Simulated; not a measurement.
# YNb6Sn6, PBE: a self-consistent calculation at fixed positions

Program: an electronic-structure code (development build), plane waves with its own PAW datasets. The cell is disordered. It was generated, and needn't be a real material.

## Input

Lengths are in Å, energies in eV and positions fractional. Keys for the starting density, mixing and convergence are left out.

```yaml
crystal:
  lattice:
    - [6.168363, -0.966465, -0.902515]
    - [0.301882, 6.644433, -0.298202]
    - [0.344664, 1.231983, 6.925245]
  atoms:
    - { symbol: "Y", position: [0.601219, 0.414867, 0.197911] }
    - { symbol: Nb, position: [0.674402, 0.028862, 0.619871] }
    - { symbol: Nb, position: [0.849001, 0.729964, 0.432477] }
    - { symbol: Nb, position: [0.207943, 0.003041, 0.56346] }
    - { symbol: Nb, position: [0.832909, 0.127005, 0.004479] }
    - { symbol: Nb, position: [0.296198, 0.59164, 0.501034] }
    - { symbol: Nb, position: [0.284012, 0.178422, 0.925258] }
    - { symbol: Sn, position: [0.235112, 0.597151, 0.887262] }
    - { symbol: Sn, position: [0.943701, 0.380405, 0.6765] }
    - { symbol: Sn, position: [0.806974, 0.661115, 0.869523] }
    - { symbol: Sn, position: [0.098761, 0.816041, 0.127251] }
    - { symbol: Sn, position: [0.51848, 0.848214, 0.1505] }
    - { symbol: Sn, position: [0.147803, 0.30406, 0.252717] }
kpoints:
  mp_grid: { grid: [3, 3, 3], shift: [0.0, 0.0, 0.0] }
magnetization:
  spin_polarized: false
scf:
  occupations: { method: fermi_dirac, width: 0.0297 }
  lower_state_search: "off"
hamiltonian:
  pseudopotentials: { kind: paw }
  xc: pbe
basis:
  ecutwfc: 420
```

## Result

- Free energy: -67299.0905 eV per cell, -5176.8531 eV per atom (its zero depends on the PAW datasets)
- Energy extrapolated to zero smearing: -67299.0712 eV per cell
- Valence electrons: 173
- k-points at the start of the run: 14
- Spin: not polarised

Electrons near each atom are the smooth valence density's integral over a sphere (radii in Å: Y 1.40, Nb 1.40, Sn 1.40). The spheres may overlap, only waves up to 11 Å⁻¹ are summed, and the values aren't ionic charges.

| Atom | Electrons |
|---|---|
| Y 1 | 9.06 |
| Nb 2 | 11.16 |
| Nb 3 | 11.38 |
| Nb 4 | 11.20 |
| Nb 5 | 11.38 |
| Nb 6 | 11.24 |
| Nb 7 | 11.36 |
| Sn 8 | 12.63 |
| Sn 9 | 12.67 |
| Sn 10 | 12.49 |
| Sn 11 | 12.70 |
| Sn 12 | 12.54 |
| Sn 13 | 12.53 |

Long-wave Fourier components of the smooth valence density, as its integral over the cell times exp(-iG·r), in electrons:

| h k l | d, Å | Re | Im |
|---|---|---|---|
| 0 0 1 | 6.940 | 12.1 | 0.46 |
| 0 1 0 | 6.574 | -1.33 | 10.9 |
| 1 0 0 | 6.239 | 18.8 | -10.1 |
| 0 1 1 | 5.093 | 6.85 | -5.31 |
| 1 0 -1 | 4.910 | 4.15 | -9.66 |
| 1 -1 0 | 4.737 | -2.61 | 9.18 |
| 0 1 -1 | 4.506 | -3.68 | 0.86 |
| 1 0 1 | 4.410 | -7.97 | 8.06 |
| 1 1 0 | 4.339 | -12.1 | 1.78 |
| 1 -1 -1 | 4.264 | 3.77 | 11.7 |
| 1 1 1 | 3.689 | 2.60 | -6.14 |
| 1 1 -1 | 3.670 | 6.31 | 7.70 |
| 1 -1 1 | 3.636 | 0.58 | -14.0 |
| 0 0 2 | 3.470 | 9.62 | -12.2 |

This state isn't known to be the ground state.
